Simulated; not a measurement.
# Al2Ag2Te4, a composed functional: a self-consistent calculation at fixed positions

Program: an electronic-structure code (development build), plane waves with its own PAW datasets. The cell matches entry 1509169 of the Crystallography Open Database, at 0.996 times its volume per atom.

## Input

Lengths are in Å, energies in eV and positions fractional. Keys for the starting density, mixing and convergence are left out.

```yaml
crystal:
  lattice:
    - [0.0, 6.287555, 0.0]
    - [6.287555, 0.0, 0.0]
    - [3.143778, 3.143778, -5.907066]
  atoms:
    - { symbol: Al, position: [0.5, 0.5, 0.0] }
    - { symbol: Al, position: [0.25, 0.75, 0.5] }
    - { symbol: Ag, position: [0.0, 0.0, 0.0] }
    - { symbol: Ag, position: [0.75, 0.25, 0.5] }
    - { symbol: Te, position: [0.375, 0.385, 0.75] }
    - { symbol: Te, position: [0.615, 0.125, 0.25] }
    - { symbol: Te, position: [0.875, 0.865, 0.75] }
    - { symbol: Te, position: [0.135, 0.625, 0.25] }
kpoints:
  mp_grid: { grid: [2, 2, 2], shift: [0, 0, 0] }
magnetization:
  spin_polarized: false
scf:
  occupations: { method: fermi_dirac }
hamiltonian:
  pseudopotentials: { kind: paw }
  xc: { preset: r2scan0, exx: 0.099 }
basis:
  ecutwfc: 500
```

## Result

The hybrid ran on the mesh above. Its free energy and density were then corrected to a 3×3×3 mesh, by adding the change that an r2SCAN run showed between the two meshes.

- Free energy: -44270.9528 eV per cell, -5533.8691 eV per atom (its zero depends on the PAW datasets)
- Valence electrons: 108
- k-points at the start of the run: 4
- Spin: not polarised

Electrons near each atom are the smooth valence density's integral over a sphere (radii in Å: Al 1.40, Ag 1.40, Te 1.40). The spheres may overlap, only waves up to 11 Å⁻¹ are summed, and the values aren't ionic charges.

| Atom | Electrons |
|---|---|
| Al 1 | 2.03 |
| Al 2 | 2.03 |
| Ag 3 | 18.17 |
| Ag 4 | 18.17 |
| Te 5 | 14.26 |
| Te 6 | 14.26 |
| Te 7 | 14.26 |
| Te 8 | 14.26 |

Long-wave Fourier components of the smooth valence density, as its integral over the cell times exp(-iG·r), in electrons:

| h k l | d, Å | Re | Im |
|---|---|---|---|
| 0 1 0 | 5.550 | 13.7 | -13.7 |
| 0 1 1 | 5.550 | 13.7 | 13.7 |
| 1 0 0 | 5.550 | 13.7 | 13.7 |
| 1 0 1 | 5.550 | 13.7 | -13.7 |
| 1 1 2 | 3.552 | 29.7 | -42.9 |
| 1 -1 -1 | 3.552 | 29.7 | -42.9 |
| 1 1 0 | 3.552 | 29.7 | 42.9 |
| 1 -1 1 | 3.552 | 29.7 | 42.9 |
| 0 1 2 | 3.337 | 13.9 | -13.9 |
| 1 0 2 | 3.337 | 13.9 | 13.9 |
| 0 1 -1 | 3.337 | 13.9 | 13.9 |
| 1 0 -1 | 3.337 | 13.9 | -13.9 |
| 0 2 1 | 3.144 | -11.8 | 0.00 |
| 2 0 1 | 3.144 | -11.8 | 0.00 |

This state isn't known to be the ground state.
